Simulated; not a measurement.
# HgF4, r2SCAN: a self-consistent calculation at fixed positions

Program: an electronic-structure code (development build), plane waves with its own PAW datasets. The system is an isolated atom, molecule or cluster in a periodic box.

## Input

Lengths are in Å, energies in eV and positions fractional. Keys for the starting density, mixing and convergence are left out.

```yaml
crystal:
  lattice:
    - [12.845791, 0.0, 0.0]
    - [0.0, 14.508384, 0.0]
    - [0.0, 0.0, 13.997803]
  atoms:
    - { symbol: Hg, position: [0.501951189, 0.500224134, 0.499885225] }
    - { symbol: F, position: [0.42480058, 0.534081966, 0.389839708] }
    - { symbol: F, position: [0.489822216, 0.376120413, 0.464547947] }
    - { symbol: F, position: [0.57519942, 0.466209884, 0.610160292] }
    - { symbol: F, position: [0.513269503, 0.623879587, 0.53309279] }
kpoints:
  mp_grid: { grid: [1, 1, 1], shift: [0.0, 0.0, 0.0] }
magnetization:
  spin_polarized: false
scf:
  occupations: { method: gaussian, width: 0.0216 }
  lower_state_search: "off"
hamiltonian:
  pseudopotentials: { kind: paw }
  xc: r2scan
basis:
  ecutwfc: 500
```

## Result

- Free energy: -17059.9004 eV per cell, -3411.9801 eV per atom (its zero depends on the PAW datasets)
- Energy extrapolated to zero smearing: -17059.9004 eV per cell
- Valence electrons: 48
- k-points at the start of the run: 1
- Spin: not polarised

Electrons near each atom are the smooth valence density's integral over a sphere (radii in Å: Hg 1.40, F 0.96). The spheres may overlap, only waves up to 11 Å⁻¹ are summed, and the values aren't ionic charges.

| Atom | Electrons |
|---|---|
| Hg 1 | 19.38 |
| F 2 | 6.67 |
| F 3 | 6.69 |
| F 4 | 6.69 |
| F 5 | 6.70 |

Long-wave Fourier components of the smooth valence density, as its integral over the cell times exp(-iG·r), in electrons:

| h k l | d, Å | Re | Im |
|---|---|---|---|
| 0 1 0 | 14.508 | -42.8 | 0.04 |
| 0 0 1 | 13.998 | -43.6 | -0.12 |
| 1 0 0 | 12.846 | -45.4 | 0.36 |
| 0 1 1 | 10.074 | 38.4 | 0.04 |
| 0 1 -1 | 10.074 | 38.9 | -0.14 |
| 1 1 0 | 9.618 | 41.0 | -0.35 |
| 1 -1 0 | 9.618 | 39.7 | -0.29 |
| 1 0 1 | 9.464 | 37.1 | -0.23 |
| 1 0 -1 | 9.464 | 45.8 | -0.47 |
| 1 1 1 | 7.927 | -32.5 | 0.24 |
| 1 1 -1 | 7.927 | -41.5 | 0.46 |
| 1 -1 1 | 7.927 | -32.6 | 0.20 |
| 1 -1 -1 | 7.927 | -40.0 | 0.34 |
| 0 2 0 | 7.254 | 30.2 | -0.07 |

This state isn't known to be the ground state.
